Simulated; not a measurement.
# PbTiIO2, HSE06: a self-consistent calculation at fixed positions

Program: an electronic-structure code (development build), plane waves with its own PAW datasets. The cell is a crystal's, with a point defect. It was generated, and needn't be a real material.

## Input

Lengths are in Å, energies in eV and positions fractional. Keys for the starting density, mixing and convergence are left out.

```yaml
crystal:
  lattice:
    - [4.808098, 0.001941, 0.064473]
    - [0.001941, 4.588605, -0.010611]
    - [0.064473, -0.010611, 4.604129]
  atoms:
    - { symbol: Pb, position: [0.99207, 0.006544, 0.97234] }
    - { symbol: Ti, position: [0.503083, 0.493816, 0.51456] }
    - { symbol: I, position: [0.996385, 0.501946, 0.453792] }
    - { symbol: O, position: [0.489886, 0.996498, 0.55621] }
    - { symbol: O, position: [0.525718, 0.491908, 0.008375] }
kpoints:
  mp_grid: { grid: [2, 2, 2], shift: [0, 0, 0] }
magnetization:
  spin_polarized: false
scf:
  occupations: { method: fermi_dirac }
hamiltonian:
  pseudopotentials: { kind: paw }
  xc: hse06
basis:
  ecutwfc: 420
```

## Result

The hybrid ran on the mesh above. Its free energy and density were then corrected to a 4×4×4 mesh, by adding the change that a PBE run showed between the two meshes.

- Free energy: -23058.6613 eV per cell, -4611.7323 eV per atom (its zero depends on the PAW datasets)
- Valence electrons: 55
- k-points at the start of the run: 8
- Spin: not polarised

Electrons near each atom are the smooth valence density's integral over a sphere (radii in Å: Pb 1.40, Ti 1.40, I 1.40, O 0.95). The spheres may overlap, only waves up to 11 Å⁻¹ are summed, and the values aren't ionic charges.

| Atom | Electrons |
|---|---|
| Pb 1 | 11.70 |
| Ti 2 | 10.86 |
| I 3 | 15.40 |
| O 4 | 5.49 |
| O 5 | 5.50 |

Long-wave Fourier components of the smooth valence density, as its integral over the cell times exp(-iG·r), in electrons:

| h k l | d, Å | Re | Im |
|---|---|---|---|
| 1 0 0 | 4.807 | 3.50 | 1.55 |
| 0 0 1 | 4.603 | -11.5 | 0.42 |
| 0 1 0 | 4.589 | -12.3 | -0.77 |
| 1 0 1 | 3.371 | 5.07 | -2.80 |
| 1 1 0 | 3.321 | 4.79 | -0.85 |
| 1 -1 0 | 3.317 | 4.66 | -1.31 |
| 1 0 -1 | 3.280 | 4.69 | 4.87 |
| 0 1 -1 | 3.257 | 16.5 | -6.17 |
| 0 1 1 | 3.242 | 16.5 | 5.17 |
| 1 -1 1 | 2.720 | 16.7 | 3.31 |
| 1 1 1 | 2.713 | 17.0 | 2.64 |
| 1 1 -1 | 2.673 | 16.6 | -2.78 |
| 1 -1 -1 | 2.663 | 16.7 | -2.10 |
| 2 0 0 | 2.403 | 26.8 | 0.00 |

This state isn't known to be the ground state.
